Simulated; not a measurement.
# Se2TlFe2, r2SCAN with spin-orbit coupling: a self-consistent calculation at fixed positions

Program: an electronic-structure code (development build), plane waves with its own PAW datasets. The cell is a known structure type with other elements put in, at an estimated volume. It was generated, and needn't be a real material.

## Input

Lengths are in Å, energies in eV and positions fractional. Keys for the starting density, mixing and convergence are left out.

```yaml
crystal:
  lattice:
    - [0.0, 3.959019, 0.0]
    - [3.959019, 0.0, 0.0]
    - [1.979509, 1.979509, -6.829002]
  atoms:
    - { symbol: Se, position: [0.36, 0.36, 0.28] }
    - { symbol: Se, position: [0.64, 0.64, 0.72] }
    - { symbol: Tl, position: [0.0, 0.0, 0.0] }
    - { symbol: Fe, position: [0.75, 0.25, 0.5], spin: 4, spin_axis: [-0.29055, -0.71157, -0.63973] }
    - { symbol: Fe, position: [0.25, 0.75, 0.5], spin: 4, spin_axis: [-0.29055, -0.71157, -0.63973] }
kpoints:
  mp_grid: { grid: [5, 5, 3], shift: [0.0, 0.0, 0.0] }
magnetization:
  noncollinear: true
  spin_orbit: true
scf:
  occupations: { method: gaussian, width: 0.0254 }
hamiltonian:
  pseudopotentials: { kind: paw_fr }
  xc: r2scan
basis:
  ecutwfc: 500
```

## Result

- Free energy: -31345.9884 eV per cell, -6269.1977 eV per atom (its zero depends on the PAW datasets)
- Energy extrapolated to zero smearing: -31345.9879 eV per cell
- Valence electrons: 77
- k-points at the start of the run: 38
- Spin: spinor wavefunctions
- Total spin moment of the cell: about (-2.0, -5.0, -4.5) μB

Electrons near each atom are the smooth valence density's integral over a sphere (radii in Å: Se 1.40, Tl 1.40, Fe 1.40). The spheres may overlap, only waves up to 11 Å⁻¹ are summed, and the values aren't ionic charges. The spin moments are the program's own, under a smooth weight round each atom that overlaps its neighbours', so an atom can show some of a neighbour's spin and they needn't add up to the total.

| Atom | Electrons | Spin moment (x, y, z), μB |
|---|---|---|
| Se 1 | 15.22 | -0.05, -0.13, -0.12 |
| Se 2 | 15.22 | -0.05, -0.13, -0.12 |
| Tl 3 | 11.14 | 0.00, -0.01, -0.01 |
| Fe 4 | 15.45 | -0.90, -2.21, -1.99 |
| Fe 5 | 15.45 | -0.90, -2.21, -1.99 |

Long-wave Fourier components of the smooth valence density, as its integral over the cell times exp(-iG·r), in electrons:

| h k l | d, Å | Re | Im |
|---|---|---|---|
| 0 0 1 | 6.829 | -23.9 | 0.00 |
| 0 1 0 | 3.803 | -7.33 | 0.00 |
| 1 0 0 | 3.803 | -7.33 | 0.00 |
| 0 1 1 | 3.803 | -7.33 | 0.00 |
| 1 0 1 | 3.803 | -7.33 | 0.00 |
| 0 0 2 | 3.414 | 10.2 | 0.00 |
| 0 1 -1 | 2.987 | 25.9 | 0.00 |
| 1 0 -1 | 2.987 | 25.9 | 0.00 |
| 0 1 2 | 2.987 | 25.9 | 0.00 |
| 1 0 2 | 2.987 | 25.9 | 0.00 |
| 1 -1 0 | 2.799 | 5.46 | 0.00 |
| 1 1 1 | 2.799 | 5.46 | 0.00 |
| 1 1 0 | 2.590 | 22.9 | 0.00 |
| 1 -1 1 | 2.590 | 22.9 | 0.00 |

This state isn't known to be the ground state.
